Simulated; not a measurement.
# TbGe2Ag2, PBE: a self-consistent calculation at fixed positions

Program: an electronic-structure code (development build), plane waves with its own PAW datasets. The cell is a slab in vacuum. It was generated, and needn't be a real material.

## Input

Lengths are in Å, energies in eV and positions fractional. Keys for the starting density, mixing and convergence are left out.

```yaml
crystal:
  lattice:
    - [4.350677, 0.0, 0.0]
    - [2.178573, 5.896821, 0.0]
    - [0.0, 0.0, 20.17679053]
  atoms:
    - { symbol: Tb, position: [0.049535, 0.94477, 0.42127612] }
    - { symbol: Ge, position: [0.680051, 0.624422, 0.50013137] }
    - { symbol: Ge, position: [0.426492, 0.044232, 0.55058659] }
    - { symbol: Ag, position: [0.276798, 0.370167, 0.46749146] }
    - { symbol: Ag, position: [0.871944, 0.244225, 0.57872388] }
kpoints:
  mp_grid: { grid: [5, 3, 1], shift: [0.5, 0.0, 0.0] }
magnetization:
  spin_polarized: true
scf:
  occupations: { method: fermi_dirac }
hamiltonian:
  pseudopotentials: { kind: paw }
  xc: pbe
efield:
  axis: 3
  dipole_correction: true
basis:
  ecutwfc: 420
```

## Result

- Free energy: -33712.6785 eV per cell, -6742.5357 eV per atom (its zero depends on the PAW datasets)
- Energy extrapolated to zero smearing: -33712.5222 eV per cell
- Valence electrons: 85
- k-points at the start of the run: 8
- Spin: collinear
- Total spin moment of the cell: about 5.8 μB

Electrons near each atom are the smooth valence density's integral over a sphere (radii in Å: Tb 1.40, Ge 1.40, Ag 1.40). The spheres may overlap, only waves up to 11 Å⁻¹ are summed, and the values aren't ionic charges. The spin moments are the program's own, from other spheres that don't overlap.

| Atom | Electrons | Spin moment, μB |
|---|---|---|
| Tb 1 | 16.63 | 5.62 |
| Ge 2 | 12.75 | 0.02 |
| Ge 3 | 12.91 | 0.00 |
| Ag 4 | 18.08 | 0.00 |
| Ag 5 | 18.05 | 0.00 |

Long-wave Fourier components of the smooth valence density, as its integral over the cell times exp(-iG·r), in electrons:

| h k l | d, Å | Re | Im |
|---|---|---|---|
| 0 0 1 | 20.177 | -78.5 | 0.64 |
| 0 0 2 | 10.088 | 61.0 | -1.08 |
| 0 0 3 | 6.726 | -37.6 | 1.03 |
| 0 1 0 | 5.897 | 7.16 | -18.3 |
| 0 1 1 | 5.660 | 4.09 | 15.8 |
| 0 1 -1 | 5.660 | -13.9 | 17.0 |
| 0 1 2 | 5.091 | -16.2 | -11.0 |
| 0 1 -2 | 5.091 | 13.9 | -11.2 |
| 0 0 4 | 5.044 | 14.3 | -0.28 |
| 0 1 3 | 4.434 | 25.5 | 6.04 |
| 0 1 -3 | 4.434 | -7.33 | 1.69 |
| 1 1 0 | 4.082 | 1.16 | -10.1 |
| 1 0 0 | 4.081 | 6.29 | -3.20 |
| 0 0 5 | 4.035 | 3.97 | -1.14 |

This state isn't known to be the ground state. An open f shell has many self-consistent states, and a run often ends in a higher one.
